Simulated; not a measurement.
# NaCoZr2F11, PBE: a self-consistent calculation at fixed positions

Program: an electronic-structure code (development build), plane waves with its own PAW datasets. The cell is disordered. It was generated, and needn't be a real material.

## Input

Lengths are in Å, energies in eV and positions fractional. Keys for the starting density, mixing and convergence are left out.

```yaml
crystal:
  lattice:
    - [5.964256, -0.092245, 1.120063]
    - [-0.273172, 6.586039, -1.052211]
    - [-0.742978, -0.762093, 5.70235]
  atoms:
    - { symbol: Na, position: [0.90545, 0.979328, 0.219981] }
    - { symbol: Co, position: [0.479543, 0.98993, 0.67183] }
    - { symbol: Zr, position: [0.11313, 0.619894, 0.707642] }
    - { symbol: Zr, position: [0.798748, 0.452783, 0.165541] }
    - { symbol: F, position: [0.476347, 0.141218, 0.345835] }
    - { symbol: F, position: [0.542018, 0.603015, 0.562906] }
    - { symbol: F, position: [0.664417, 0.759849, 0.851759] }
    - { symbol: F, position: [0.786109, 0.793009, 0.557504] }
    - { symbol: F, position: [0.69309, 0.446138, 0.715701] }
    - { symbol: F, position: [0.363071, 0.444466, 0.311093] }
    - { symbol: F, position: [0.163546, 0.139091, 0.585713] }
    - { symbol: F, position: [0.410937, 0.327493, 0.647396] }
    - { symbol: F, position: [0.412281, 0.205182, 0.062965] }
    - { symbol: F, position: [0.248296, 0.748299, 0.204051] }
    - { symbol: F, position: [0.906109, 0.079686, 0.770174] }
kpoints:
  mp_grid: { grid: [3, 3, 3], shift: [0.0, 0.5, 0.5] }
magnetization:
  spin_polarized: false
scf:
  occupations: { method: fermi_dirac }
  lower_state_search: "off"
hamiltonian:
  pseudopotentials: { kind: paw }
  xc: pbe
basis:
  ecutwfc: 420
```

## Result

- Free energy: -23847.5043 eV per cell, -1589.8336 eV per atom (its zero depends on the PAW datasets)
- Energy extrapolated to zero smearing: -23847.1769 eV per cell
- Valence electrons: 127
- k-points at the start of the run: 14
- Spin: not polarised

Electrons near each atom are the smooth valence density's integral over a sphere (radii in Å: Na 1.40, Co 1.39, Zr 1.40, F 0.96). The spheres may overlap, only waves up to 11 Å⁻¹ are summed, and the values aren't ionic charges.

| Atom | Electrons |
|---|---|
| Na 1 | 8.16 |
| Co 2 | 15.68 |
| Zr 3 | 9.41 |
| Zr 4 | 9.41 |
| F 5 | 6.55 |
| F 6 | 6.60 |
| F 7 | 6.60 |
| F 8 | 6.63 |
| F 9 | 6.58 |
| F 10 | 6.56 |
| F 11 | 6.53 |
| F 12 | 6.55 |
| F 13 | 6.53 |
| F 14 | 6.54 |
| F 15 | 6.55 |

Long-wave Fourier components of the smooth valence density, as its integral over the cell times exp(-iG·r), in electrons:

| h k l | d, Å | Re | Im |
|---|---|---|---|
| 0 1 0 | 6.393 | 4.81 | -0.59 |
| 1 0 0 | 6.044 | -22.4 | 3.72 |
| 0 0 1 | 5.566 | -20.0 | 17.8 |
| 0 1 -1 | 4.925 | 3.51 | -7.52 |
| 1 -1 0 | 4.557 | 9.07 | -11.6 |
| 1 1 0 | 4.244 | -9.56 | 7.72 |
| 1 0 1 | 4.169 | 4.68 | -1.86 |
| 1 0 -1 | 4.024 | 17.6 | 13.6 |
| 1 -1 1 | 3.990 | -13.8 | -1.89 |
| 0 1 1 | 3.720 | -7.40 | 5.14 |
| 1 1 -1 | 3.666 | -2.65 | 14.9 |
| 0 2 0 | 3.197 | 12.2 | -8.26 |
| 1 -1 -1 | 3.193 | -3.74 | -0.32 |
| 0 2 -1 | 3.176 | -14.8 | 1.54 |

This state isn't known to be the ground state.
